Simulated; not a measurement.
# Cs4Si2P4, a composed functional: a self-consistent calculation at fixed positions

Program: an electronic-structure code (development build), plane waves with its own PAW datasets. The cell is strained, with displaced atoms. It was generated, and needn't be a real material.

## Input

Lengths are in Å, energies in eV and positions fractional. Keys for the starting density, mixing and convergence are left out.

```yaml
crystal:
  lattice:
    - [-0.040294, 0.031539, 6.197011]
    - [6.761924, -3.540668, 3.033578]
    - [6.896726, 3.719589, -3.125449]
  atoms:
    - { symbol: Cs, position: [0.32029, 0.024438, 0.671602] }
    - { symbol: Cs, position: [0.673167, 0.973018, 0.315845] }
    - { symbol: Cs, position: [0.182509, 0.678829, 0.01393] }
    - { symbol: Cs, position: [0.832796, 0.314041, 0.981973] }
    - { symbol: Si, position: [0.233317, 0.506946, 0.490287] }
    - { symbol: Si, position: [0.762305, 0.492981, 0.500718] }
    - { symbol: P, position: [0.361757, 0.738817, 0.440017] }
    - { symbol: P, position: [0.66564, 0.246175, 0.575452] }
    - { symbol: P, position: [0.157057, 0.426348, 0.741173] }
    - { symbol: P, position: [0.849822, 0.569689, 0.260396] }
kpoints:
  mp_grid: { grid: [2, 2, 2], shift: [0, 0, 0] }
magnetization:
  spin_polarized: false
scf:
  occupations: { method: fermi_dirac }
hamiltonian:
  pseudopotentials: { kind: paw }
  xc:
    exchange: pbe
    correlation: pbe
    exx: { coeff: 0.426, omega: 0.321 }
basis:
  ecutwfc: 420
```

## Result

The hybrid ran on the mesh above. Its free energy and density were then corrected to a 4×3×3 mesh, by adding the change that a PBE run showed between the two meshes.

- Free energy: -27020.5952 eV per cell, -2702.0595 eV per atom (its zero depends on the PAW datasets)
- Valence electrons: 64
- k-points at the start of the run: 8
- Spin: not polarised

Electrons near each atom are the smooth valence density's integral over a sphere (radii in Å: Cs 1.40, Si 1.40, P 1.39). The spheres may overlap, only waves up to 11 Å⁻¹ are summed, and the values aren't ionic charges.

| Atom | Electrons |
|---|---|
| Cs 1 | 6.72 |
| Cs 2 | 6.72 |
| Cs 3 | 6.71 |
| Cs 4 | 6.71 |
| Si 5 | 3.76 |
| Si 6 | 3.81 |
| P 7 | 4.66 |
| P 8 | 4.61 |
| P 9 | 4.72 |
| P 10 | 4.80 |

Long-wave Fourier components of the smooth valence density, as its integral over the cell times exp(-iG·r), in electrons:

| h k l | d, Å | Re | Im |
|---|---|---|---|
| 0 1 1 | 6.827 | 5.63 | -0.16 |
| 0 0 1 | 6.502 | -6.59 | 0.16 |
| 0 1 0 | 6.362 | -5.80 | -0.14 |
| 1 0 -1 | 5.671 | -1.11 | -0.42 |
| 1 1 0 | 5.614 | -0.07 | -0.61 |
| 1 0 0 | 4.746 | 0.46 | -0.07 |
| 1 1 -1 | 4.697 | 0.96 | -0.23 |
| 1 0 -2 | 3.919 | 6.09 | -0.95 |
| 1 1 1 | 3.909 | 7.25 | 1.06 |
| 0 1 2 | 3.907 | -11.6 | -0.65 |
| 1 -1 -1 | 3.885 | -6.48 | 0.50 |
| 1 2 0 | 3.822 | -5.99 | -0.15 |
| 0 2 1 | 3.816 | -10.4 | -0.39 |
| 1 -1 -2 | 3.692 | -0.78 | 0.31 |

This state isn't known to be the ground state.
